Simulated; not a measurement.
# Ba2Y2Co4O10N, BLYP: a self-consistent calculation at fixed positions

Program: an electronic-structure code (development build), plane waves with its own PAW datasets. The cell is a crystal's, with a point defect. It was generated, and needn't be a real material.

## Input

Lengths are in Å, energies in eV and positions fractional. Keys for the starting density, mixing and convergence are left out.

```yaml
crystal:
  lattice:
    - [8.034207, -0.0163, 0.025645]
    - [-0.00815, 3.795564, 0.062512]
    - [4.041819, 0.112344, 7.955998]
  atoms:
    - { symbol: Ba, position: [0.007491, 0.981663, 0.995574] }
    - { symbol: Ba, position: [0.491399, 0.003363, 0.00319] }
    - { symbol: "Y", position: [0.24031, 0.988437, 0.514522] }
    - { symbol: "Y", position: [0.762038, 0.01224, 0.500496] }
    - { symbol: Co, position: [0.116597, 0.496617, 0.265176], spin: 3.0 }
    - { symbol: Co, position: [0.628717, 0.478117, 0.258944], spin: 3.0 }
    - { symbol: Co, position: [0.360564, 0.503699, 0.735588], spin: 3.0 }
    - { symbol: Co, position: [0.884098, 0.499081, 0.744243], spin: 3.0 }
    - { symbol: O, position: [0.260069, 0.507035, 0.986909] }
    - { symbol: O, position: [0.732691, 0.517477, 0.992954] }
    - { symbol: O, position: [0.349098, 0.499462, 0.317408] }
    - { symbol: O, position: [0.850713, 0.528644, 0.302878] }
    - { symbol: O, position: [0.107306, 0.957432, 0.301309] }
    - { symbol: O, position: [0.585719, 0.993496, 0.316498] }
    - { symbol: O, position: [0.15813, 0.532486, 0.692652] }
    - { symbol: O, position: [0.628802, 0.488356, 0.707035] }
    - { symbol: O, position: [0.414075, 0.019872, 0.67279] }
    - { symbol: O, position: [0.89753, 0.988159, 0.688497] }
    - { symbol: "N", position: [0.007318, 0.434994, 0.477705] }
kpoints:
  mp_grid: { grid: [3, 5, 3], shift: [0.5, 0.0, 0.0] }
magnetization:
  spin_polarized: true
scf:
  occupations: { method: fermi_dirac }
hamiltonian:
  pseudopotentials: { kind: paw }
  xc: blyp
basis:
  ecutwfc: 420
```

## Result

- Free energy: -46284.1336 eV per cell, -2436.0070 eV per atom (its zero depends on the PAW datasets)
- Energy extrapolated to zero smearing: -46283.9200 eV per cell
- Valence electrons: 175
- k-points at the start of the run: 23
- Spin: collinear
- Total spin moment of the cell: about 8.2 μB

Electrons near each atom are the smooth valence density's integral over a sphere (radii in Å: Ba 1.40, Y 1.40, Co 1.39, O 0.95, N 1.02). The spheres may overlap, only waves up to 11 Å⁻¹ are summed, and the values aren't ionic charges. The spin moments are the program's own, from other spheres that don't overlap.

| Atom | Electrons | Spin moment, μB |
|---|---|---|
| Ba 1 | 7.36 | 0.00 |
| Ba 2 | 7.39 | 0.00 |
| Y 3 | 8.87 | 0.01 |
| Y 4 | 8.78 | 0.01 |
| Co 5 | 17.76 | 1.06 |
| Co 6 | 16.83 | 1.82 |
| Co 7 | 17.20 | 1.65 |
| Co 8 | 16.99 | 1.25 |
| O 9 | 5.64 | 0.17 |
| O 10 | 5.62 | 0.15 |
| O 11 | 5.63 | 0.04 |
| O 12 | 5.66 | 0.06 |
| O 13 | 5.71 | 0.06 |
| O 14 | 5.65 | 0.14 |
| O 15 | 5.75 | 0.10 |
| O 16 | 5.61 | 0.04 |
| O 17 | 5.67 | 0.11 |
| O 18 | 5.68 | 0.06 |
| N 19 | 4.84 | 0.51 |

Long-wave Fourier components of the smooth valence density, as its integral over the cell times exp(-iG·r), in electrons:

| h k l | d, Å | Re | Im |
|---|---|---|---|
| 0 0 1 | 7.940 | -17.0 | 1.01 |
| 1 0 1 | 7.187 | -2.86 | 1.18 |
| 1 0 0 | 7.150 | 5.86 | -2.64 |
| 1 0 2 | 4.433 | -0.16 | 2.19 |
| 1 0 -1 | 4.407 | -7.33 | 1.84 |
| 2 0 1 | 4.017 | -45.5 | -3.60 |
| 0 0 2 | 3.970 | -47.1 | 1.99 |
| 0 1 0 | 3.794 | -45.7 | 0.54 |
| 2 0 2 | 3.594 | -1.67 | 1.75 |
| 2 0 0 | 3.575 | -7.69 | -0.86 |
| 0 1 1 | 3.466 | -7.96 | 1.87 |
| 0 1 -1 | 3.382 | -6.35 | 1.92 |
| 1 -1 0 | 3.377 | -6.52 | -1.72 |
| 1 1 1 | 3.370 | 0.72 | -0.39 |

This state isn't known to be the ground state.
